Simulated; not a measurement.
# BiO, RPBE: a self-consistent calculation at fixed positions

Program: an electronic-structure code (development build), plane waves with its own PAW datasets. The cell is a known structure type with other elements put in, at an estimated volume. It was generated, and needn't be a real material.

## Input

Lengths are in Å, energies in eV and positions fractional. Keys for the starting density, mixing and convergence are left out.

```yaml
crystal:
  lattice:
    - [4.623784, 0.0, 0.0]
    - [0.0, 7.228187, 0.0]
    - [0.0, 0.0, 4.294857]
  atoms:
    - { symbol: Bi, position: [0.0, 0.0, 0.0] }
    - { symbol: O, position: [0.5, 0.0, 0.0] }
kpoints:
  mp_grid: { grid: [4, 3, 4], shift: [0.5, 0.0, 0.5] }
magnetization:
  spin_polarized: false
scf:
  occupations: { method: cold, width: 0.1131 }
  lower_state_search: "off"
hamiltonian:
  pseudopotentials: { kind: paw }
  xc: rpbe
basis:
  ecutwfc: 420
```

## Result

- Free energy: -12978.7800 eV per cell, -6489.3900 eV per atom (its zero depends on the PAW datasets)
- Energy extrapolated to zero smearing: -12978.7813 eV per cell
- Valence electrons: 21
- k-points at the start of the run: 8
- Spin: not polarised

Electrons near each atom are the smooth valence density's integral over a sphere (radii in Å: Bi 1.40, O 0.95). The spheres may overlap, only waves up to 11 Å⁻¹ are summed, and the values aren't ionic charges.

| Atom | Electrons |
|---|---|
| Bi 1 | 12.56 |
| O 2 | 5.44 |

Long-wave Fourier components of the smooth valence density, as its integral over the cell times exp(-iG·r), in electrons:

| h k l | d, Å | Re | Im |
|---|---|---|---|
| 0 1 0 | 7.228 | 18.9 | 0.00 |
| 1 0 0 | 4.624 | 5.30 | 0.00 |
| 0 0 1 | 4.295 | 15.7 | 0.00 |
| 1 1 0 | 3.895 | 4.62 | 0.00 |
| 1 -1 0 | 3.895 | 4.62 | 0.00 |
| 0 1 1 | 3.692 | 14.4 | 0.00 |
| 0 1 -1 | 3.692 | 14.4 | 0.00 |
| 0 2 0 | 3.614 | 14.3 | 0.00 |
| 1 0 1 | 3.147 | 3.60 | 0.00 |
| 1 0 -1 | 3.147 | 3.60 | 0.00 |
| 1 1 1 | 2.885 | 3.21 | 0.00 |
| 1 1 -1 | 2.885 | 3.21 | 0.00 |
| 1 -1 1 | 2.885 | 3.21 | 0.00 |
| 1 -1 -1 | 2.885 | 3.21 | 0.00 |

This state isn't known to be the ground state.
